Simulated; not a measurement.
# Si2Fe2O6, PBEsol +U: a self-consistent calculation at fixed positions

Program: an electronic-structure code (development build), plane waves with its own PAW datasets. The cell is a known structure type with other elements put in, then strained and with its atoms displaced. It was generated, and needn't be a real material.

## Input

Lengths are in Å, energies in eV and positions fractional. Keys for the starting density, mixing and convergence are left out.

```yaml
crystal:
  lattice:
    - [2.432897, 4.274737, -0.193573]
    - [-2.409639, 4.261309, -0.164538]
    - [-0.038075, -3.061267, 5.302199]
  atoms:
    - { symbol: Si, position: [0.244811, 0.271584, 0.761523] }
    - { symbol: Si, position: [0.761868, 0.741778, 0.241178] }
    - { symbol: Fe, position: [0.989424, 0.011958, 0.979161], spin: 4.0 }
    - { symbol: Fe, position: [0.483072, 0.510572, 0.505394], spin: -4.0 }
    - { symbol: O, position: [0.527544, 0.956758, 0.752331] }
    - { symbol: O, position: [0.227099, 0.565005, 0.757816] }
    - { symbol: O, position: [0.939122, 0.228257, 0.745088] }
    - { symbol: O, position: [0.46504, 0.043975, 0.26843] }
    - { symbol: O, position: [0.767666, 0.453683, 0.254656] }
    - { symbol: O, position: [0.053587, 0.755497, 0.234328] }
kpoints:
  mp_grid: { grid: [5, 5, 4], shift: [0.5, 0.5, 0.5] }
magnetization:
  spin_polarized: true
  magnetic_field: 18.72
scf:
  occupations: { method: fermi_dirac }
hamiltonian:
  pseudopotentials: { kind: paw }
  xc: pbesol
  hubbard:
    projectors: all-electron-ortho-atomic
    sites: [{ species: Fe, l: d, u_eff: 5.0 }]
basis:
  ecutwfc: 420
```

## Result

- Free energy: -13502.4230 eV per cell, -1350.2423 eV per atom (its zero depends on the PAW datasets)
- Energy extrapolated to zero smearing: -13502.4230 eV per cell
- Valence electrons: 76
- k-points at the start of the run: 50
- Spin: collinear
- Total spin moment of the cell: about 0.0 μB

Electrons near each atom are the smooth valence density's integral over a sphere (radii in Å: Si 1.40, Fe 1.40, O 0.95). The spheres may overlap, only waves up to 11 Å⁻¹ are summed, and the values aren't ionic charges. The spin moments are the program's own, from other spheres that don't overlap.

| Atom | Electrons | Spin moment, μB |
|---|---|---|
| Si 1 | 8.48 | 0.00 |
| Si 2 | 8.70 | 0.00 |
| Fe 3 | 15.45 | 3.39 |
| Fe 4 | 15.23 | -3.43 |
| O 5 | 5.98 | 0.00 |
| O 6 | 6.00 | 0.01 |
| O 7 | 5.87 | 0.01 |
| O 8 | 5.95 | 0.00 |
| O 9 | 5.94 | 0.01 |
| O 10 | 5.90 | 0.00 |

Long-wave Fourier components of the smooth valence density, as the integral over the cell of the density times exp(-iG·r), in electrons:

| h k l | d, Å | Re | Im |
|---|---|---|---|
| 0 0 1 | 5.169 | 0.12 | 2.26 |
| 1 1 -1 | 4.195 | 0.55 | -2.93 |
| 0 1 0 | 4.023 | 0.80 | 0.50 |
| 1 0 0 | 4.018 | 1.11 | -0.48 |
| 1 0 -1 | 3.788 | 18.2 | 0.47 |
| 0 1 -1 | 3.743 | 17.2 | -2.66 |
| 1 1 0 | 3.607 | 18.2 | 0.57 |
| 1 1 -2 | 2.993 | 26.8 | -0.37 |
| 0 1 1 | 2.806 | 26.2 | 0.90 |
| 1 0 1 | 2.784 | 27.6 | 2.46 |
| 0 0 2 | 2.584 | -5.34 | 2.68 |
| 1 0 -2 | 2.562 | -0.99 | -1.95 |
| 0 1 -2 | 2.533 | -1.94 | -4.21 |
| 2 1 -1 | 2.454 | 13.3 | 0.65 |

This state isn't known to be the ground state.
